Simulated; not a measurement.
# FeF2Cl, PBE: a self-consistent calculation at fixed positions

Program: an electronic-structure code (development build), plane waves with its own PAW datasets. The system is an isolated atom, molecule or cluster in a periodic box.

## Input

Lengths are in Å, energies in eV and positions fractional. Keys for the starting density, mixing and convergence are left out.

```yaml
crystal:
  lattice:
    - [13.128633, 0.0, 0.0]
    - [0.0, 12.765129, 0.0]
    - [0.0, 0.0, 11.227919]
  atoms:
    - { symbol: Fe, position: [0.462569523, 0.526481157, 0.554449757], spin: 4 }
    - { symbol: F, position: [0.477557635, 0.391895912, 0.536952612] }
    - { symbol: F, position: [0.381045152, 0.569577986, 0.445550243] }
    - { symbol: Cl, position: [0.618954848, 0.608104088, 0.520773374] }
kpoints:
  mp_grid: { grid: [1, 1, 1], shift: [0.0, 0.0, 0.0] }
magnetization:
  spin_polarized: true
scf:
  occupations: { method: fermi_dirac }
hamiltonian:
  pseudopotentials: { kind: paw }
  xc: pbe
basis:
  ecutwfc: 420
```

## Result

- Free energy: -7175.9107 eV per cell, -1793.9777 eV per atom (its zero depends on the PAW datasets)
- Energy extrapolated to zero smearing: -7175.9078 eV per cell
- Valence electrons: 37
- k-points at the start of the run: 1
- Spin: collinear
- Total spin moment of the cell: about 5.0 μB

Electrons near each atom are the smooth valence density's integral over a sphere (radii in Å: Fe 1.40, F 0.96, Cl 1.28). The spheres may overlap, only waves up to 11 Å⁻¹ are summed, and the values aren't ionic charges. The spin moments are the program's own, from other spheres that don't overlap.

| Atom | Electrons | Spin moment, μB |
|---|---|---|
| Fe 1 | 16.17 | 3.32 |
| F 2 | 6.67 | 0.26 |
| F 3 | 6.69 | 0.27 |
| Cl 4 | 6.10 | 0.24 |

Long-wave Fourier components of the smooth valence density, as its integral over the cell times exp(-iG·r), in electrons:

| h k l | d, Å | Re | Im |
|---|---|---|---|
| 1 0 0 | 13.129 | -32.0 | -4.58 |
| 0 1 0 | 12.765 | -32.1 | 5.35 |
| 0 0 1 | 11.228 | -34.4 | 5.06 |
| 1 1 0 | 9.152 | 27.1 | 1.65 |
| 1 -1 0 | 9.152 | 28.8 | 8.13 |
| 1 0 1 | 8.533 | 28.9 | -1.02 |
| 1 0 -1 | 8.533 | 30.6 | 9.40 |
| 0 1 1 | 8.431 | 30.5 | -9.41 |
| 0 1 -1 | 8.431 | 29.2 | -0.32 |
| 1 1 1 | 7.094 | -25.0 | 2.14 |
| 1 1 -1 | 7.094 | -25.2 | -5.28 |
| 1 -1 1 | 7.094 | -25.6 | -1.70 |
| 1 -1 -1 | 7.094 | -28.1 | -13.1 |
| 2 0 0 | 6.564 | 20.2 | 8.83 |

This state isn't known to be the ground state.
